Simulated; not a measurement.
# NC7H9, r2SCAN: a self-consistent calculation at fixed positions

Program: an electronic-structure code (development build), plane waves with its own PAW datasets. The system is an isolated atom, molecule or cluster in a periodic box.

## Input

Lengths are in Å, energies in eV and positions fractional. Keys for the starting density, mixing and convergence are left out.

```yaml
crystal:
  lattice:
    - [12.226219, 0.0, 0.0]
    - [0.0, 12.24032, 0.0]
    - [0.0, 0.0, 12.125948]
  atoms:
    - { symbol: "N", position: [0.549454544, 0.361580738, 0.617280091] }
    - { symbol: C, position: [0.603618214, 0.442253066, 0.558727575] }
    - { symbol: C, position: [0.55798008, 0.54009351, 0.532677622] }
    - { symbol: C, position: [0.439863164, 0.55182191, 0.565625276] }
    - { symbol: C, position: [0.385457478, 0.461620426, 0.627354603] }
    - { symbol: C, position: [0.450263585, 0.367154074, 0.646539819] }
    - { symbol: C, position: [0.605920334, 0.63776809, 0.472571831] }
    - { symbol: C, position: [0.632433301, 0.590248911, 0.360560084] }
    - { symbol: H, position: [0.685092337, 0.425802124, 0.536074599] }
    - { symbol: H, position: [0.398296657, 0.622461713, 0.560525842] }
    - { symbol: H, position: [0.302960991, 0.465089025, 0.650875486] }
    - { symbol: H, position: [0.413329125, 0.30261198, 0.694533769] }
    - { symbol: H, position: [0.547263951, 0.69738802, 0.462343799] }
    - { symbol: H, position: [0.672804689, 0.660056441, 0.518837032] }
    - { symbol: H, position: [0.697039009, 0.648159827, 0.33041545] }
    - { symbol: H, position: [0.57127817, 0.582493756, 0.305466231] }
    - { symbol: H, position: [0.676522163, 0.512345756, 0.370654811] }
kpoints:
  mp_grid: { grid: [1, 1, 1], shift: [0.0, 0.0, 0.0] }
magnetization:
  spin_polarized: false
scf:
  occupations: { method: fermi_dirac, width: 0.0124 }
  lower_state_search: "off"
hamiltonian:
  pseudopotentials: { kind: paw }
  xc: r2scan
basis:
  ecutwfc: 500
```

## Result

- Free energy: -2289.0570 eV per cell, -134.6504 eV per atom (its zero depends on the PAW datasets)
- Energy extrapolated to zero smearing: -2289.0570 eV per cell
- Valence electrons: 42
- k-points at the start of the run: 1
- Spin: not polarised

Electrons near each atom are the smooth valence density's integral over a sphere (radii in Å: N 1.02, C 1.06, H 0.66). The spheres may overlap, only waves up to 11 Å⁻¹ are summed, and the values aren't ionic charges.

| Atom | Electrons |
|---|---|
| N 1 | 5.54 |
| C 2 | 4.83 |
| C 3 | 4.63 |
| C 4 | 4.44 |
| C 5 | 4.53 |
| C 6 | 5.01 |
| C 7 | 4.83 |
| C 8 | 4.71 |
| H 9 | 0.93 |
| H 10 | 0.99 |
| H 11 | 0.93 |
| H 12 | 0.90 |
| H 13 | 0.96 |
| H 14 | 0.96 |
| H 15 | 0.85 |
| H 16 | 0.99 |
| H 17 | 0.87 |

Long-wave Fourier components of the smooth valence density, as its integral over the cell times exp(-iG·r), in electrons:

| h k l | d, Å | Re | Im |
|---|---|---|---|
| 0 1 0 | 12.240 | -32.3 | 0.36 |
| 1 0 0 | 12.226 | -32.6 | 7.62 |
| 0 0 1 | 12.126 | -32.0 | 8.97 |
| 1 1 0 | 8.650 | 20.5 | -4.40 |
| 1 -1 0 | 8.650 | 29.3 | -6.22 |
| 0 1 1 | 8.614 | 34.1 | -8.50 |
| 0 1 -1 | 8.614 | 15.5 | 5.00 |
| 1 0 1 | 8.610 | 31.5 | -15.3 |
| 1 0 -1 | 8.610 | 18.4 | 1.80 |
| 1 1 1 | 7.042 | -29.1 | 13.7 |
| 1 1 -1 | 7.042 | -3.94 | -2.90 |
| 1 -1 1 | 7.042 | -20.0 | 8.21 |
| 1 -1 -1 | 7.042 | -24.1 | -0.26 |
| 0 2 0 | 6.120 | 12.0 | -0.96 |

This state isn't known to be the ground state.
